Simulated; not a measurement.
# Si2Os2Li, r2SCANh: a self-consistent calculation at fixed positions

Program: an electronic-structure code (development build), plane waves with its own PAW datasets. The cell is a known structure type with other elements put in, then strained and with its atoms displaced. It was generated, and needn't be a real material.

## Input

Lengths are in Å, energies in eV and positions fractional. Keys for the starting density, mixing and convergence are left out.

```yaml
crystal:
  lattice:
    - [0.050825, 4.133856, -0.047961]
    - [4.015989, 0.050825, -0.042107]
    - [2.081994, 2.147682, -4.646346]
  atoms:
    - { symbol: Si, position: [0.369539, 0.413107, 0.255508] }
    - { symbol: Si, position: [0.600906, 0.62079, 0.760028] }
    - { symbol: Os, position: [0.740702, 0.263407, 0.531251], spin: 2.0 }
    - { symbol: Os, position: [0.243305, 0.763164, 0.492422], spin: 2.0 }
    - { symbol: Li, position: [0.991543, 0.02476, 0.005336] }
kpoints:
  mp_grid: { grid: [3, 3, 2], shift: [0, 0, 0] }
magnetization:
  spin_polarized: true
scf:
  occupations: { method: fermi_dirac, width: 0.1473 }
hamiltonian:
  pseudopotentials: { kind: paw }
  xc: r2scanh
basis:
  ecutwfc: 500
```

## Result

The hybrid ran on the mesh above. Its free energy and density were then corrected to a 5×5×4 mesh, by adding the change that an r2SCAN run showed between the two meshes.

- Free energy: -24275.8074 eV per cell, -4855.1615 eV per atom (its zero depends on the PAW datasets)
- Valence electrons: 43
- k-points at the start of the run: 10
- Spin: collinear
- Total spin moment of the cell: about 0.4 μB

Electrons near each atom are the smooth valence density's integral over a sphere (radii in Å: Si 1.40, Os 1.40, Li 1.40). The spheres may overlap, only waves up to 11 Å⁻¹ are summed, and the values aren't ionic charges. The spin moments are the program's own, from other spheres that don't overlap.

| Atom | Electrons | Spin moment, μB |
|---|---|---|
| Si 1 | 4.35 | -0.01 |
| Si 2 | 4.42 | -0.01 |
| Os 3 | 15.26 | 0.15 |
| Os 4 | 15.25 | 0.15 |
| Li 5 | 2.60 | -0.01 |

Long-wave Fourier components of the smooth valence density, as its integral over the cell times exp(-iG·r), in electrons:

| h k l | d, Å | Re | Im |
|---|---|---|---|
| 0 0 1 | 4.600 | -22.3 | 1.76 |
| 1 0 1 | 3.802 | -2.95 | 0.00 |
| 1 0 0 | 3.737 | -0.79 | -0.14 |
| 0 1 1 | 3.708 | 2.60 | -0.49 |
| 0 1 0 | 3.652 | -0.71 | -0.03 |
| 1 1 1 | 2.915 | -13.7 | 1.54 |
| 1 -1 0 | 2.845 | -13.5 | -1.54 |
| 1 1 2 | 2.498 | 15.4 | -2.83 |
| 1 0 2 | 2.490 | 5.90 | -0.36 |
| 0 1 2 | 2.461 | -0.96 | 0.26 |
| 1 0 -1 | 2.436 | 4.14 | 0.48 |
| 1 1 0 | 2.428 | 15.8 | -0.64 |
| 1 -1 1 | 2.421 | 15.6 | 1.12 |
| 1 -1 -1 | 2.418 | 15.0 | 3.21 |

This state isn't known to be the ground state.
